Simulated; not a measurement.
# CeB6, PBE: a self-consistent calculation at fixed positions

Program: an electronic-structure code (development build), plane waves with its own PAW datasets. The cell matches entry 2104215 of the Crystallography Open Database, at 1.050 times its volume per atom.

## Input

Lengths are in Å, energies in eV and positions fractional. Keys for the starting density, mixing and convergence are left out.

```yaml
crystal:
  lattice:
    - [4.21015095, 0.0, 0.0]
    - [0.0, 4.21015095, 0.0]
    - [0.0, 0.0, 4.21015095]
  atoms:
    - { symbol: Ce, position: [0.5, 0.5, 0.5] }
    - { symbol: B, position: [0.0, 0.0, 0.2992] }
    - { symbol: B, position: [0.0, 0.0, 0.7008] }
    - { symbol: B, position: [0.2992, 0.0, 0.0] }
    - { symbol: B, position: [0.7008, 0.0, 0.0] }
    - { symbol: B, position: [0.0, 0.2992, 0.0] }
    - { symbol: B, position: [0.0, 0.7008, 0.0] }
kpoints:
  mp_grid: { grid: [4, 4, 4], shift: [0.5, 0.5, 0.5] }
magnetization:
  spin_polarized: true
scf:
  occupations: { method: fermi_dirac }
hamiltonian:
  pseudopotentials: { kind: paw }
  xc: pbe
basis:
  ecutwfc: 420
```

## Result

- Free energy: -7514.6508 eV per cell, -1073.5215 eV per atom (its zero depends on the PAW datasets)
- Energy extrapolated to zero smearing: -7514.5502 eV per cell
- Valence electrons: 30
- k-points at the start of the run: 4
- Spin: collinear
- Total spin moment of the cell: about 1.1 μB

Electrons near each atom are the smooth valence density's integral over a sphere (radii in Å: Ce 1.40, B 1.15). The spheres may overlap, only waves up to 11 Å⁻¹ are summed, and the values aren't ionic charges. The spin moments are the program's own, from other spheres that don't overlap.

| Atom | Electrons | Spin moment, μB |
|---|---|---|
| Ce 1 | 9.26 | 0.99 |
| B 2 | 3.47 | 0.00 |
| B 3 | 3.47 | 0.00 |
| B 4 | 3.47 | 0.00 |
| B 5 | 3.47 | 0.00 |
| B 6 | 3.47 | 0.00 |
| B 7 | 3.47 | 0.00 |

Long-wave Fourier components of the smooth valence density, as its integral over the cell times exp(-iG·r), in electrons:

| h k l | d, Å | Re | Im |
|---|---|---|---|
| 0 0 1 | 4.210 | -0.10 | 0.00 |
| 0 1 0 | 4.210 | -0.10 | 0.00 |
| 1 0 0 | 4.210 | -0.10 | 0.00 |
| 0 1 1 | 2.977 | 5.58 | 0.00 |
| 0 1 -1 | 2.977 | 5.58 | 0.00 |
| 1 0 1 | 2.977 | 5.58 | 0.00 |
| 1 0 -1 | 2.977 | 5.58 | 0.00 |
| 1 1 0 | 2.977 | 5.58 | 0.00 |
| 1 -1 0 | 2.977 | 5.58 | 0.00 |
| 1 1 1 | 2.431 | -4.81 | 0.00 |
| 1 1 -1 | 2.431 | -4.81 | 0.00 |
| 1 -1 1 | 2.431 | -4.81 | 0.00 |
| 1 -1 -1 | 2.431 | -4.81 | 0.00 |
| 0 0 2 | 2.105 | 3.48 | 0.00 |

This state isn't known to be the ground state. An open f shell has many self-consistent states, and a run often ends in a higher one.
